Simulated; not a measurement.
# Na4Bi4, a composed functional: a self-consistent calculation at fixed positions

Program: an electronic-structure code (development build), plane waves with its own PAW datasets. The cell is a known structure type with other elements put in, at an estimated volume. It was generated, and needn't be a real material.

## Input

Lengths are in Å, energies in eV and positions fractional. Keys for the starting density, mixing and convergence are left out.

```yaml
crystal:
  lattice:
    - [3.745179, 5.620373, 0.0]
    - [3.745179, -5.620373, 0.0]
    - [0.0, 0.0, -5.427645]
  atoms:
    - { symbol: Na, position: [0.368, 0.632, 0.75] }
    - { symbol: Na, position: [0.632, 0.368, 0.25] }
    - { symbol: Bi, position: [0.3, 0.124, 0.75] }
    - { symbol: Bi, position: [0.7, 0.876, 0.25] }
    - { symbol: Bi, position: [0.124, 0.3, 0.25] }
    - { symbol: Bi, position: [0.876, 0.7, 0.75] }
    - { symbol: Na, position: [0.814, 0.186, 0.75] }
    - { symbol: Na, position: [0.186, 0.814, 0.25] }
kpoints:
  mp_grid: { grid: [2, 2, 2], shift: [0, 0, 0] }
magnetization:
  spin_polarized: false
scf:
  occupations: { method: fermi_dirac }
hamiltonian:
  pseudopotentials: { kind: paw }
  xc: { exchange: pbe, correlation: pbe, exx: { coeff: 0.382 } }
basis:
  ecutwfc: 420
```

## Result

The hybrid ran on the mesh above. Its free energy and density were then corrected to a 3×3×4 mesh, by adding the change that a PBE run showed between the two meshes.

- Free energy: -55539.8611 eV per cell, -6942.4826 eV per atom (its zero depends on the PAW datasets)
- Valence electrons: 96
- k-points at the start of the run: 6
- Spin: not polarised

Electrons near each atom are the smooth valence density's integral over a sphere (radii in Å: Na 1.40, Bi 1.40). The spheres may overlap, only waves up to 11 Å⁻¹ are summed, and the values aren't ionic charges.

| Atom | Electrons |
|---|---|
| Na 1 | 8.26 |
| Na 2 | 8.26 |
| Bi 3 | 12.81 |
| Bi 4 | 12.81 |
| Bi 5 | 12.81 |
| Bi 6 | 12.81 |
| Na 7 | 8.29 |
| Na 8 | 8.29 |

Long-wave Fourier components of the smooth valence density, as its integral over the cell times exp(-iG·r), in electrons:

| h k l | d, Å | Re | Im |
|---|---|---|---|
| 0 1 0 | 6.233 | 5.58 | 0.00 |
| 1 0 0 | 6.233 | 5.58 | 0.00 |
| 1 -1 0 | 5.620 | 9.47 | 0.00 |
| 0 1 1 | 4.093 | -2.43 | 0.00 |
| 0 1 -1 | 4.093 | 2.43 | 0.00 |
| 1 0 1 | 4.093 | 2.43 | 0.00 |
| 1 0 -1 | 4.093 | -2.43 | 0.00 |
| 1 -1 1 | 3.904 | 10.8 | 0.00 |
| 1 -1 -1 | 3.904 | -10.8 | 0.00 |
| 1 1 0 | 3.745 | -5.74 | 0.00 |
| 1 -2 0 | 3.351 | -2.69 | 0.00 |
| 2 -1 0 | 3.351 | -2.69 | 0.00 |
| 0 2 0 | 3.117 | -23.5 | 0.00 |
| 2 0 0 | 3.117 | -23.5 | 0.00 |

This state isn't known to be the ground state.
